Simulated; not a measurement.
# La2Pb5, PBE: a self-consistent calculation at fixed positions

Program: an electronic-structure code (development build), plane waves with its own PAW datasets. The cell is a crystal's, with a point defect. It was generated, and needn't be a real material.

## Input

Lengths are in Å, energies in eV and positions fractional. Keys for the starting density, mixing and convergence are left out.

```yaml
crystal:
  lattice:
    - [4.959379, -0.04754, -4.797378]
    - [-0.075795, 4.79666, -0.028255]
    - [5.17947, -0.10405, 5.017468]
  atoms:
    - { symbol: La, position: [0.006557, 0.035508, 0.988837] }
    - { symbol: La, position: [0.55483, 0.994588, 0.471694] }
    - { symbol: Pb, position: [0.244917, 0.495295, 0.750311] }
    - { symbol: Pb, position: [0.800708, 0.478462, 0.267534] }
    - { symbol: Pb, position: [0.010139, 0.988057, 0.462985] }
    - { symbol: Pb, position: [0.263869, 0.474371, 0.198327] }
    - { symbol: Pb, position: [0.756263, 0.445017, 0.780636] }
kpoints:
  mp_grid: { grid: [3, 4, 3], shift: [0.0, 0.5, 0.0] }
magnetization:
  spin_polarized: false
scf:
  occupations: { method: fermi_dirac }
  lower_state_search: "off"
hamiltonian:
  pseudopotentials: { kind: paw }
  xc: pbe
basis:
  ecutwfc: 420
```

## Result

- Free energy: -72033.9670 eV per cell, -10290.5667 eV per atom (its zero depends on the PAW datasets)
- Energy extrapolated to zero smearing: -72033.8840 eV per cell
- Valence electrons: 92
- k-points at the start of the run: 18
- Spin: not polarised

Electrons near each atom are the smooth valence density's integral over a sphere (radii in Å: La 1.40, Pb 1.40). The spheres may overlap, only waves up to 11 Å⁻¹ are summed, and the values aren't ionic charges.

| Atom | Electrons |
|---|---|
| La 1 | 8.27 |
| La 2 | 8.18 |
| Pb 3 | 12.03 |
| Pb 4 | 12.15 |
| Pb 5 | 12.06 |
| Pb 6 | 12.05 |
| Pb 7 | 12.04 |

Long-wave Fourier components of the smooth valence density, as its integral over the cell times exp(-iG·r), in electrons:

| h k l | d, Å | Re | Im |
|---|---|---|---|
| 0 0 1 | 7.205 | -6.89 | -3.28 |
| 1 0 0 | 6.896 | 16.3 | 1.27 |
| 1 0 1 | 5.064 | 3.40 | -7.16 |
| 1 0 -1 | 4.904 | 2.24 | -2.04 |
| 0 1 0 | 4.795 | -17.3 | -7.62 |
| 0 1 -1 | 4.047 | -14.2 | -0.40 |
| 1 -1 0 | 3.961 | 4.35 | 3.32 |
| 0 1 1 | 3.939 | -11.9 | -5.96 |
| 1 1 0 | 3.913 | 9.40 | 0.84 |
| 0 0 2 | 3.603 | -14.9 | 6.47 |
| 1 -1 1 | 3.536 | 0.98 | 0.01 |
| 2 0 0 | 3.448 | -15.3 | 2.10 |
| 1 1 -1 | 3.447 | 1.78 | -4.11 |
| 1 1 1 | 3.430 | 0.81 | 2.46 |

This state isn't known to be the ground state.
